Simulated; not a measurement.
# PtLa, HSE06: a self-consistent calculation at fixed positions

Program: an electronic-structure code (development build), plane waves with its own PAW datasets. The cell is a known structure type with other elements put in, at an estimated volume. It was generated, and needn't be a real material.

## Input

Lengths are in Å, energies in eV and positions fractional. Keys for the starting density, mixing and convergence are left out.

```yaml
crystal:
  lattice:
    - [3.689719, 0.0, 0.0]
    - [0.0, 3.689719, 0.0]
    - [0.0, 0.0, 3.689719]
  atoms:
    - { symbol: Pt, position: [0.0, 0.0, 0.0] }
    - { symbol: La, position: [0.5, 0.5, 0.5] }
kpoints:
  mp_grid: { grid: [3, 3, 3], shift: [0, 0, 0] }
magnetization:
  spin_polarized: false
scf:
  occupations: { method: cold, width: 0.0722 }
hamiltonian:
  pseudopotentials: { kind: paw }
  xc: hse06
basis:
  ecutwfc: 420
```

## Result

The hybrid ran on the mesh above. Its free energy and density were then corrected to a 5×5×5 mesh, by adding the change that a PBE run showed between the two meshes.

- Free energy: -18781.8840 eV per cell, -9390.9420 eV per atom (its zero depends on the PAW datasets)
- Valence electrons: 29
- k-points at the start of the run: 4
- Spin: not polarised

Electrons near each atom are the smooth valence density's integral over a sphere (radii in Å: Pt 1.40, La 1.40). The spheres may overlap, only waves up to 11 Å⁻¹ are summed, and the values aren't ionic charges.

| Atom | Electrons |
|---|---|
| Pt 1 | 16.98 |
| La 2 | 8.17 |

Long-wave Fourier components of the smooth valence density, as the integral over the cell of the density times exp(-iG·r), in electrons:

| h k l | d, Å | Re | Im |
|---|---|---|---|
| 0 0 1 | 3.690 | 7.54 | 0.00 |
| 0 1 0 | 3.690 | 7.54 | 0.00 |
| 1 0 0 | 3.690 | 7.54 | 0.00 |
| 0 1 1 | 2.609 | 12.4 | 0.00 |
| 0 1 -1 | 2.609 | 12.4 | 0.00 |
| 1 0 1 | 2.609 | 12.4 | 0.00 |
| 1 0 -1 | 2.609 | 12.4 | 0.00 |
| 1 1 0 | 2.609 | 12.4 | 0.00 |
| 1 -1 0 | 2.609 | 12.4 | 0.00 |
| 1 1 1 | 2.130 | 5.20 | 0.00 |
| 1 1 -1 | 2.130 | 5.20 | 0.00 |
| 1 -1 1 | 2.130 | 5.20 | 0.00 |
| 1 -1 -1 | 2.130 | 5.20 | 0.00 |
| 0 0 2 | 1.845 | 6.40 | 0.00 |

This state isn't known to be the ground state.
